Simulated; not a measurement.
# O3PbTi, r2SCAN0: a self-consistent calculation at fixed positions

Program: an electronic-structure code (development build), plane waves with its own PAW datasets. The cell is strained, with displaced atoms. It was generated, and needn't be a real material.

## Input

Lengths are in Å, energies in eV and positions fractional. Keys for the starting density, mixing and convergence are left out.

```yaml
crystal:
  lattice:
    - [3.94205684, 0.03807744, 0.03089706]
    - [0.03807744, 3.99666256, 0.0366491]
    - [0.0327245, 0.03881674, 4.18904644]
  atoms:
    - { symbol: O, position: [0.47939344, 0.97932247, 0.59431868] }
    - { symbol: O, position: [0.98554697, 0.4999508, 0.61213412] }
    - { symbol: O, position: [0.51823356, 0.49100844, 0.13953007] }
    - { symbol: Pb, position: [0.97947173, 0.02619243, 0.02246021] }
    - { symbol: Ti, position: [0.52113261, 0.50539461, 0.52143455] }
kpoints:
  mp_grid: { grid: [3, 3, 3], shift: [0, 0, 0] }
magnetization:
  spin_polarized: false
scf:
  occupations: { method: fermi_dirac }
hamiltonian:
  pseudopotentials: { kind: paw }
  xc: r2scan0
basis:
  ecutwfc: 500
```

## Result

The hybrid ran on the mesh above. Its free energy and density were then corrected to a 5×5×4 mesh, by adding the change that an r2SCAN run showed between the two meshes.

- Free energy: -16129.8795 eV per cell, -3225.9759 eV per atom (its zero depends on the PAW datasets)
- Valence electrons: 44
- k-points at the start of the run: 14
- Spin: not polarised

Electrons near each atom are the smooth valence density's integral over a sphere (radii in Å: O 0.95, Pb 1.40, Ti 1.40). The spheres may overlap, only waves up to 11 Å⁻¹ are summed, and the values aren't ionic charges.

| Atom | Electrons |
|---|---|
| O 1 | 5.73 |
| O 2 | 5.76 |
| O 3 | 5.89 |
| Pb 4 | 11.73 |
| Ti 5 | 12.53 |

Long-wave Fourier components of the smooth valence density, as the integral over the cell of the density times exp(-iG·r), in electrons:

| h k l | d, Å | Re | Im |
|---|---|---|---|
| 0 0 1 | 4.188 | -4.25 | 2.12 |
| 0 1 0 | 3.996 | -4.48 | -0.83 |
| 1 0 0 | 3.941 | -4.28 | 2.72 |
| 0 1 1 | 2.918 | 10.1 | -0.96 |
| 1 0 1 | 2.893 | 11.8 | 2.36 |
| 0 1 -1 | 2.865 | 11.4 | -3.06 |
| 1 0 -1 | 2.848 | 10.7 | -1.40 |
| 1 1 0 | 2.833 | 9.46 | -3.20 |
| 1 -1 0 | 2.780 | 8.86 | 0.18 |
| 1 1 1 | 2.373 | 8.94 | -5.75 |
| 1 1 -1 | 2.321 | 7.24 | 8.93 |
| 1 -1 -1 | 2.318 | 7.71 | 9.23 |
| 1 -1 1 | 2.314 | 7.74 | -5.27 |
| 0 0 2 | 2.094 | 10.4 | -12.1 |

This state isn't known to be the ground state.
